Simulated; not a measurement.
# Mn3Sb, PBE0: a self-consistent calculation at fixed positions

Program: an electronic-structure code (development build), plane waves with its own PAW datasets. The cell matches entry 1532387 of the Crystallography Open Database, at 0.999 times its volume per atom.

## Input

Lengths are in Å, energies in eV and positions fractional. Keys for the starting density, mixing and convergence are left out.

```yaml
crystal:
  lattice:
    - [3.9997871, 0.0, 0.0]
    - [0.0, 3.9997871, 0.0]
    - [0.0, 0.0, 3.9997871]
  atoms:
    - { symbol: Mn, position: [0.0, 0.5, 0.5], spin: 4.5 }
    - { symbol: Mn, position: [0.5, 0.0, 0.5], spin: -4.5 }
    - { symbol: Mn, position: [0.5, 0.5, 0.0], spin: 4.5 }
    - { symbol: Sb, position: [0.0, 0.0, 0.0], spin: 0.0 }
kpoints:
  mp_grid: { grid: [3, 3, 3], shift: [0, 0, 0] }
magnetization:
  spin_polarized: true
scf:
  occupations: { method: methfessel_paxton, width: 0.1219 }
hamiltonian:
  pseudopotentials: { kind: paw }
  xc: pbe0
basis:
  ecutwfc: 420
```

## Result

The hybrid ran on the mesh above. Its free energy and density were then corrected to a 5×5×5 mesh, by adding the change that a PBE run showed between the two meshes.

- Free energy: -18182.8525 eV per cell, -4545.7131 eV per atom (its zero depends on the PAW datasets)
- Valence electrons: 60
- Spin: collinear
- Total spin moment of the cell: about 4.8 μB

Electrons near each atom are the smooth valence density's integral over a sphere (radii in Å: Mn 1.40, Sb 1.40). The spheres may overlap, only waves up to 11 Å⁻¹ are summed, and the values aren't ionic charges. The spin moments are the program's own, from other spheres that don't overlap.

| Atom | Electrons | Spin moment, μB |
|---|---|---|
| Mn 1 | 14.26 | 4.26 |
| Mn 2 | 14.28 | -4.10 |
| Mn 3 | 14.26 | 4.26 |
| Sb 4 | 13.44 | 0.01 |

Long-wave Fourier components of the smooth valence density, as its integral over the cell times exp(-iG·r), in electrons:

| h k l | d, Å | Re | Im |
|---|---|---|---|
| 0 0 1 | 4.000 | -1.15 | 0.00 |
| 0 1 0 | 4.000 | -1.09 | 0.00 |
| 1 0 0 | 4.000 | -1.15 | 0.00 |
| 0 1 1 | 2.828 | -1.42 | 0.00 |
| 0 1 -1 | 2.828 | -1.42 | 0.00 |
| 1 0 1 | 2.828 | -1.44 | 0.00 |
| 1 0 -1 | 2.828 | -1.48 | 0.00 |
| 1 1 0 | 2.828 | -1.42 | 0.00 |
| 1 -1 0 | 2.828 | -1.42 | 0.00 |
| 1 1 1 | 2.309 | 32.5 | 0.00 |
| 1 1 -1 | 2.309 | 32.6 | 0.00 |
| 1 -1 1 | 2.309 | 32.5 | 0.00 |
| 1 -1 -1 | 2.309 | 32.6 | 0.00 |
| 0 0 2 | 2.000 | 28.4 | 0.00 |

This state isn't known to be the ground state.
